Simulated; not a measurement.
# O4K2F2S2, r2SCAN0: a self-consistent calculation at fixed positions

Program: an electronic-structure code (development build), plane waves with its own PAW datasets. The cell is strained, with displaced atoms. It was generated, and needn't be a real material.

## Input

Lengths are in Å, energies in eV and positions fractional. Keys for the starting density, mixing and convergence are left out.

```yaml
crystal:
  lattice:
    - [6.898019, -0.013767, -0.042432]
    - [-0.011198, 5.548264, -0.056009]
    - [-1.432515, -0.041076, 4.253717]
  atoms:
    - { symbol: O, position: [0.672603, 0.017724, 0.340325] }
    - { symbol: O, position: [0.315014, 0.533342, 0.672238] }
    - { symbol: O, position: [0.325883, 0.934486, 0.681279] }
    - { symbol: O, position: [0.678404, 0.441783, 0.276015] }
    - { symbol: K, position: [0.268159, 0.285079, 0.116221] }
    - { symbol: K, position: [0.715136, 0.783699, 0.872046] }
    - { symbol: F, position: [0.891452, 0.280924, 0.805838] }
    - { symbol: F, position: [0.10542, 0.720356, 0.186203] }
    - { symbol: S, position: [0.81166, 0.213683, 0.362352] }
    - { symbol: S, position: [0.169701, 0.75498, 0.574358] }
kpoints:
  mp_grid: { grid: [2, 2, 3], shift: [0, 0, 0] }
magnetization:
  spin_polarized: false
scf:
  occupations: { method: fermi_dirac }
hamiltonian:
  pseudopotentials: { kind: paw }
  xc: r2scan0
basis:
  ecutwfc: 500
```

## Result

The hybrid ran on the mesh above. Its free energy and density were then corrected to a 3×3×4 mesh, by adding the change that an r2SCAN run showed between the two meshes.

- Free energy: -8788.3047 eV per cell, -878.8305 eV per atom (its zero depends on the PAW datasets)
- Valence electrons: 68
- k-points at the start of the run: 8
- Spin: not polarised

Electrons near each atom are the smooth valence density's integral over a sphere (radii in Å: O 0.95, K 1.40, F 0.96, S 1.32). The spheres may overlap, only waves up to 11 Å⁻¹ are summed, and the values aren't ionic charges.

| Atom | Electrons |
|---|---|
| O 1 | 6.01 |
| O 2 | 5.85 |
| O 3 | 6.03 |
| O 4 | 5.83 |
| K 5 | 7.86 |
| K 6 | 7.86 |
| F 7 | 6.73 |
| F 8 | 6.83 |
| S 9 | 7.52 |
| S 10 | 8.02 |

Long-wave Fourier components of the smooth valence density, as its integral over the cell times exp(-iG·r), in electrons:

| h k l | d, Å | Re | Im |
|---|---|---|---|
| 1 0 0 | 6.524 | 1.92 | 0.06 |
| 0 1 0 | 5.547 | -1.57 | 0.83 |
| 1 -1 0 | 4.248 | -8.53 | 4.48 |
| 0 0 1 | 4.244 | -0.06 | -0.68 |
| 1 0 -1 | 4.244 | -1.86 | 1.50 |
| 1 1 0 | 4.205 | 4.42 | 3.41 |
| 0 1 -1 | 3.405 | 2.34 | -2.88 |
| 1 1 -1 | 3.393 | -21.8 | 0.07 |
| 1 -1 -1 | 3.348 | 19.4 | 0.15 |
| 0 1 1 | 3.338 | -7.96 | -0.11 |
| 2 0 0 | 3.262 | -22.3 | -1.55 |
| 1 0 1 | 3.123 | 7.68 | 0.59 |
| 2 0 -1 | 3.123 | 19.0 | -1.00 |
| 2 -1 0 | 2.825 | -12.6 | -1.16 |

This state isn't known to be the ground state.
